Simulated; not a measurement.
# VBaO3, a composed functional: a self-consistent calculation at fixed positions

Program: an electronic-structure code (development build), plane waves with its own PAW datasets. The cell is a known structure type with other elements put in, then strained and with its atoms displaced. It was generated, and needn't be a real material.

## Input

Lengths are in Å, energies in eV and positions fractional. Keys for the starting density, mixing and convergence are left out.

```yaml
crystal:
  lattice:
    - [4.057637, 0.002941, -0.025635]
    - [0.002941, 4.105487, -0.029958]
    - [-0.025635, -0.029958, 4.12288]
  atoms:
    - { symbol: V, position: [0.025936, 0.009047, 0.015468], spin: 2.0 }
    - { symbol: Ba, position: [0.490666, 0.537108, 0.496352] }
    - { symbol: O, position: [0.480721, 0.00442, 0.988516] }
    - { symbol: O, position: [0.019075, 0.505286, 0.037591] }
    - { symbol: O, position: [0.018692, 0.986472, 0.515255] }
kpoints:
  mp_grid: { grid: [3, 3, 3], shift: [0, 0, 0] }
magnetization:
  spin_polarized: true
scf:
  occupations: { method: fermi_dirac }
hamiltonian:
  pseudopotentials: { kind: paw }
  xc: { preset: r2scan0, exx: 0.118 }
basis:
  ecutwfc: 500
```

## Result

The hybrid ran on the mesh above. Its free energy and density were then corrected to a 5×5×5 mesh, by adding the change that an r2SCAN run showed between the two meshes.

- Free energy: -10592.0964 eV per cell, -2118.4193 eV per atom (its zero depends on the PAW datasets)
- Valence electrons: 41
- k-points at the start of the run: 14
- Spin: collinear
- Total spin moment of the cell: about 1.0 μB

Electrons near each atom are the smooth valence density's integral over a sphere (radii in Å: V 1.40, Ba 1.40, O 0.95). The spheres may overlap, only waves up to 11 Å⁻¹ are summed, and the values aren't ionic charges. The spin moments are the program's own, from other spheres that don't overlap.

| Atom | Electrons | Spin moment, μB |
|---|---|---|
| V 1 | 12.52 | 0.83 |
| Ba 2 | 7.39 | 0.00 |
| O 3 | 5.70 | -0.07 |
| O 4 | 5.68 | 0.02 |
| O 5 | 5.68 | -0.01 |

Long-wave Fourier components of the smooth valence density, as the integral over the cell of the density times exp(-iG·r), in electrons:

| h k l | d, Å | Re | Im |
|---|---|---|---|
| 0 0 1 | 4.122 | 9.35 | -1.42 |
| 0 1 0 | 4.105 | 9.61 | 1.17 |
| 1 0 0 | 4.057 | 9.46 | -3.79 |
| 0 1 -1 | 2.930 | 6.76 | -2.67 |
| 1 0 -1 | 2.910 | 6.71 | -0.05 |
| 0 1 1 | 2.888 | 6.58 | -0.45 |
| 1 1 0 | 2.888 | 6.45 | -2.20 |
| 1 -1 0 | 2.884 | 6.43 | -1.13 |
| 1 0 1 | 2.874 | 6.18 | -3.25 |
| 1 1 -1 | 2.387 | -6.48 | -1.12 |
| 1 -1 1 | 2.365 | -6.01 | -0.51 |
| 1 -1 -1 | 2.362 | -6.22 | -1.04 |
| 1 1 1 | 2.344 | -6.28 | -0.56 |
| 0 0 2 | 2.061 | 15.8 | -2.66 |

This state isn't known to be the ground state. The atoms' spin moments are those before the correction to the finer mesh. A hybrid can settle in a wrong state on a partly filled d or f shell, so these values are doubtful.
